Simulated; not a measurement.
# BaGaHSn, PBE: a self-consistent calculation at fixed positions

Program: an electronic-structure code (development build), plane waves with its own PAW datasets. The cell matches entry 4124016 of the Crystallography Open Database, at 1.016 times its volume per atom.

## Input

Lengths are in Å, energies in eV and positions fractional. Keys for the starting density, mixing and convergence are left out.

```yaml
crystal:
  lattice:
    - [4.583444, 0.0, 0.0]
    - [-2.291722, 3.969379, 0.0]
    - [0.0, 0.0, 5.326406]
  atoms:
    - { symbol: Ba, position: [0.0, 0.0, 0.0] }
    - { symbol: Ga, position: [0.6667, 0.3333, 0.5509] }
    - { symbol: H, position: [0.6667, 0.3333, 0.8737] }
    - { symbol: Sn, position: [0.3333, 0.6667, 0.4424] }
kpoints:
  mp_grid: { grid: [5, 5, 4], shift: [0.0, 0.0, 0.5] }
magnetization:
  spin_polarized: false
scf:
  occupations: { method: fermi_dirac }
  lower_state_search: "off"
hamiltonian:
  pseudopotentials: { kind: paw }
  xc: pbe
basis:
  ecutwfc: 420
```

## Result

- Free energy: -15774.6399 eV per cell, -3943.6600 eV per atom (its zero depends on the PAW datasets)
- Energy extrapolated to zero smearing: -15774.6369 eV per cell
- Valence electrons: 38
- k-points at the start of the run: 30
- Spin: not polarised

Electrons near each atom are the smooth valence density's integral over a sphere (radii in Å: Ba 1.40, Ga 1.40, H 0.66, Sn 1.40). The spheres may overlap, only waves up to 11 Å⁻¹ are summed, and the values aren't ionic charges.

| Atom | Electrons |
|---|---|
| Ba 1 | 7.37 |
| Ga 2 | 12.11 |
| H 3 | 0.66 |
| Sn 4 | 12.38 |

Long-wave Fourier components of the smooth valence density, as its integral over the cell times exp(-iG·r), in electrons:

| h k l | d, Å | Re | Im |
|---|---|---|---|
| 0 0 1 | 5.326 | -14.1 | 0.12 |
| 0 1 0 | 3.969 | -5.54 | -0.95 |
| 1 0 0 | 3.969 | -5.54 | 0.95 |
| 1 -1 0 | 3.969 | -5.55 | -0.95 |
| 0 1 1 | 3.183 | 17.6 | 0.11 |
| 0 1 -1 | 3.183 | 6.28 | 0.50 |
| 1 0 1 | 3.183 | 6.28 | -0.50 |
| 1 0 -1 | 3.183 | 17.6 | -0.11 |
| 1 -1 1 | 3.183 | 17.6 | 0.11 |
| 1 -1 -1 | 3.183 | 6.30 | 0.50 |
| 0 0 2 | 2.663 | 14.8 | 0.41 |
| 1 1 0 | 2.292 | 16.1 | 0.00 |
| 1 -2 0 | 2.292 | 16.1 | 0.00 |
| 2 -1 0 | 2.292 | 16.1 | 0.00 |

This state isn't known to be the ground state.
